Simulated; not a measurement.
# S8Y4K2Cu2, r2SCAN: a self-consistent calculation at fixed positions

Program: an electronic-structure code (development build), plane waves with its own PAW datasets. The cell is strained, with displaced atoms. It was generated, and needn't be a real material.

## Input

Lengths are in Å, energies in eV and positions fractional. Keys for the starting density, mixing and convergence are left out.

```yaml
crystal:
  lattice:
    - [3.902061, 0.075491, -0.078979]
    - [1.823427, -6.433868, -0.073584]
    - [0.273459, -0.06984, -14.00435]
  atoms:
    - { symbol: S, position: [0.264772, 0.489012, 0.387455] }
    - { symbol: S, position: [0.73528, 0.54053, 0.885427] }
    - { symbol: S, position: [0.75129, 0.528473, 0.604934] }
    - { symbol: S, position: [0.254147, 0.480794, 0.111031] }
    - { symbol: "Y", position: [0.363197, 0.268281, 0.937891] }
    - { symbol: "Y", position: [0.642283, 0.730767, 0.426209] }
    - { symbol: "Y", position: [0.643437, 0.728745, 0.067615] }
    - { symbol: "Y", position: [0.378179, 0.268287, 0.558597] }
    - { symbol: S, position: [0.014014, 0.999091, 0.001078] }
    - { symbol: S, position: [0.975912, 0.998658, 0.501368] }
    - { symbol: K, position: [0.120633, 0.783046, 0.751816] }
    - { symbol: K, position: [0.913318, 0.213344, 0.250228] }
    - { symbol: S, position: [0.448492, 0.132032, 0.748992] }
    - { symbol: S, position: [0.563848, 0.867664, 0.244322] }
    - { symbol: Cu, position: [0.843265, 0.331237, 0.751866] }
    - { symbol: Cu, position: [0.165645, 0.681098, 0.254017] }
kpoints:
  mp_grid: { grid: [5, 3, 2], shift: [0.5, 0.5, 0.5] }
magnetization:
  spin_polarized: false
scf:
  occupations: { method: gaussian, width: 0.0198 }
  lower_state_search: "off"
hamiltonian:
  pseudopotentials: { kind: paw }
  xc: r2scan
basis:
  ecutwfc: 500
```

## Result

- Free energy: -39063.0083 eV per cell, -2441.4380 eV per atom (its zero depends on the PAW datasets)
- Energy extrapolated to zero smearing: -39063.0083 eV per cell
- Valence electrons: 148
- k-points at the start of the run: 15
- Spin: not polarised

Electrons near each atom are the smooth valence density's integral over a sphere (radii in Å: S 1.32, Y 1.40, K 1.40, Cu 1.40). The spheres may overlap, only waves up to 11 Å⁻¹ are summed, and the values aren't ionic charges.

| Atom | Electrons |
|---|---|
| S 1 | 5.60 |
| S 2 | 5.48 |
| S 3 | 5.49 |
| S 4 | 5.54 |
| Y 5 | 8.82 |
| Y 6 | 8.91 |
| Y 7 | 8.91 |
| Y 8 | 8.84 |
| S 9 | 5.44 |
| S 10 | 5.43 |
| K 11 | 7.87 |
| K 12 | 7.86 |
| S 13 | 5.47 |
| S 14 | 5.57 |
| Cu 15 | 18.72 |
| Cu 16 | 18.90 |

Long-wave Fourier components of the smooth valence density, as the integral over the cell of the density times exp(-iG·r), in electrons:

| h k l | d, Å | Re | Im |
|---|---|---|---|
| 0 0 1 | 13.995 | -0.10 | -1.29 |
| 0 0 2 | 6.998 | -22.9 | 1.79 |
| 0 1 0 | 6.468 | -20.2 | 1.99 |
| 0 1 1 | 5.897 | 36.1 | -1.04 |
| 0 1 -1 | 5.846 | -35.3 | 0.83 |
| 0 1 2 | 4.777 | 8.43 | -2.76 |
| 0 1 -2 | 4.723 | 10.6 | -0.82 |
| 0 0 3 | 4.665 | -0.13 | -0.90 |
| 0 1 3 | 3.804 | 0.38 | 3.45 |
| 1 0 0 | 3.773 | 9.11 | -0.20 |
| 0 1 -3 | 3.763 | -0.49 | 0.53 |
| 1 1 0 | 3.692 | 7.53 | -0.74 |
| 1 0 1 | 3.676 | -18.3 | -0.68 |
| 1 0 -1 | 3.611 | 18.6 | -0.96 |

This state isn't known to be the ground state.
